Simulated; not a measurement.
# Ti4As4, PBE: a self-consistent calculation at fixed positions

Program: an electronic-structure code (development build), plane waves with its own PAW datasets. The cell is a known structure type with other elements put in, at an estimated volume. It was generated, and needn't be a real material.

## Input

Lengths are in Å, energies in eV and positions fractional. Keys for the starting density, mixing and convergence are left out.

```yaml
crystal:
  lattice:
    - [1.869873, 3.238714, 0.0]
    - [-1.869873, 3.238714, 0.0]
    - [0.0, 0.0, 12.649659]
  atoms:
    - { symbol: Ti, position: [0.33333, 0.33334, 0.117], spin: 1.0 }
    - { symbol: Ti, position: [0.66666, 0.66667, 0.617], spin: 1.0 }
    - { symbol: Ti, position: [0.33333, 0.33334, 0.383], spin: 1.0 }
    - { symbol: Ti, position: [0.66667, 0.66667, 0.883], spin: 1.0 }
    - { symbol: As, position: [0.0, 0.0, 0.0] }
    - { symbol: As, position: [0.0, 0.0, 0.5] }
    - { symbol: As, position: [0.66667, 0.66666, 0.25] }
    - { symbol: As, position: [0.33334, 0.33333, 0.75] }
kpoints:
  mp_grid: { grid: [6, 6, 2], shift: [0.0, 0.0, 0.0] }
magnetization:
  spin_polarized: true
scf:
  occupations: { method: fermi_dirac }
hamiltonian:
  pseudopotentials: { kind: paw }
  xc: pbe
basis:
  ecutwfc: 420
```

## Result

- Free energy: -29430.2779 eV per cell, -3678.7847 eV per atom (its zero depends on the PAW datasets)
- Energy extrapolated to zero smearing: -29430.1992 eV per cell
- Valence electrons: 108
- k-points at the start of the run: 14
- Spin: collinear, with every site's spin moment under 0.01 μB

Electrons near each atom are the smooth valence density's integral over a sphere (radii in Å: Ti 1.40, As 1.40). The spheres may overlap, only waves up to 11 Å⁻¹ are summed, and the values aren't ionic charges.

| Atom | Electrons |
|---|---|
| Ti 1 | 10.78 |
| Ti 2 | 10.78 |
| Ti 3 | 10.78 |
| Ti 4 | 10.78 |
| As 5 | 14.35 |
| As 6 | 14.35 |
| As 7 | 14.16 |
| As 8 | 14.16 |

Long-wave Fourier components of the smooth valence density, as its integral over the cell times exp(-iG·r), in electrons:

| h k l | d, Å | Re | Im |
|---|---|---|---|
| 0 0 2 | 6.325 | 4.16 | 0.00 |
| 0 1 0 | 3.239 | -4.75 | 0.00 |
| 1 0 0 | 3.239 | -4.75 | 0.00 |
| 1 1 0 | 3.239 | -4.75 | 0.00 |
| 0 0 4 | 3.162 | 12.2 | 0.00 |
| 1 1 1 | 3.138 | -0.51 | 0.00 |
| 1 1 -1 | 3.138 | 0.51 | 0.00 |
| 0 1 1 | 3.138 | 0.51 | 0.00 |
| 0 1 -1 | 3.138 | -0.51 | 0.00 |
| 1 0 1 | 3.138 | 0.51 | 0.00 |
| 1 0 -1 | 3.138 | -0.51 | 0.00 |
| 1 1 2 | 2.883 | 28.0 | 0.00 |
| 1 1 -2 | 2.883 | 28.0 | 0.00 |
| 0 1 2 | 2.883 | 28.0 | 0.00 |

This state isn't known to be the ground state.
